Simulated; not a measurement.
# Zn2Ga2O2H2, RPBE: a self-consistent calculation at fixed positions

Program: an electronic-structure code (development build), plane waves with its own PAW datasets. The cell is a known structure type with other elements put in, then strained and with its atoms displaced. It was generated, and needn't be a real material.

## Input

Lengths are in Å, energies in eV and positions fractional. Keys for the starting density, mixing and convergence are left out.

```yaml
crystal:
  lattice:
    - [1.679567, 2.922779, -0.012949]
    - [-1.672883, 2.91892, -0.014932]
    - [0.005565, -0.045168, 9.496773]
  atoms:
    - { symbol: Zn, position: [0.343713, 0.355254, 0.995764] }
    - { symbol: Zn, position: [0.653346, 0.682254, 0.495635] }
    - { symbol: Ga, position: [0.345355, 0.343507, 0.336785] }
    - { symbol: Ga, position: [0.67363, 0.647402, 0.834933] }
    - { symbol: O, position: [0.97243, 0.020927, 0.09415] }
    - { symbol: O, position: [0.999205, 0.005458, 0.601862] }
    - { symbol: H, position: [0.977634, 0.010451, 0.999218] }
    - { symbol: H, position: [0.021721, 0.974896, 0.491044] }
kpoints:
  mp_grid: { grid: [6, 6, 2], shift: [0.5, 0.0, 0.0] }
magnetization:
  spin_polarized: false
scf:
  occupations: { method: fermi_dirac }
  lower_state_search: "off"
hamiltonian:
  pseudopotentials: { kind: paw }
  xc: rpbe
basis:
  ecutwfc: 420
```

## Result

- Free energy: -15391.2442 eV per cell, -1923.9055 eV per atom (its zero depends on the PAW datasets)
- Energy extrapolated to zero smearing: -15391.2225 eV per cell
- Valence electrons: 64
- k-points at the start of the run: 36
- Spin: not polarised

Electrons near each atom are the smooth valence density's integral over a sphere (radii in Å: Zn 1.40, Ga 1.40, O 0.95, H 0.66). The spheres may overlap, only waves up to 11 Å⁻¹ are summed, and the values aren't ionic charges.

| Atom | Electrons |
|---|---|
| Zn 1 | 11.66 |
| Zn 2 | 11.61 |
| Ga 3 | 11.96 |
| Ga 4 | 11.94 |
| O 5 | 5.89 |
| O 6 | 5.71 |
| H 7 | 1.33 |
| H 8 | 0.95 |

Long-wave Fourier components of the smooth valence density, as its integral over the cell times exp(-iG·r), in electrons:

| h k l | d, Å | Re | Im |
|---|---|---|---|
| 0 0 1 | 9.496 | 0.04 | 0.25 |
| 0 0 2 | 4.748 | 15.0 | 10.6 |
| 0 0 3 | 3.166 | 0.64 | -0.64 |
| 1 1 0 | 2.921 | -4.21 | 1.09 |
| 1 0 0 | 2.910 | -8.67 | 1.22 |
| 0 1 0 | 2.905 | -8.99 | 0.05 |
| 1 1 -1 | 2.799 | -11.8 | 6.97 |
| 1 0 -1 | 2.786 | 12.6 | -5.84 |
| 1 1 1 | 2.784 | 14.7 | 6.42 |
| 0 1 -1 | 2.782 | 10.2 | -6.60 |
| 1 0 1 | 2.780 | -11.1 | -4.06 |
| 0 1 1 | 2.773 | -13.5 | -7.16 |
| 1 1 -2 | 2.498 | 0.65 | 14.2 |
| 1 0 -2 | 2.486 | -1.36 | 14.9 |

This state isn't known to be the ground state.
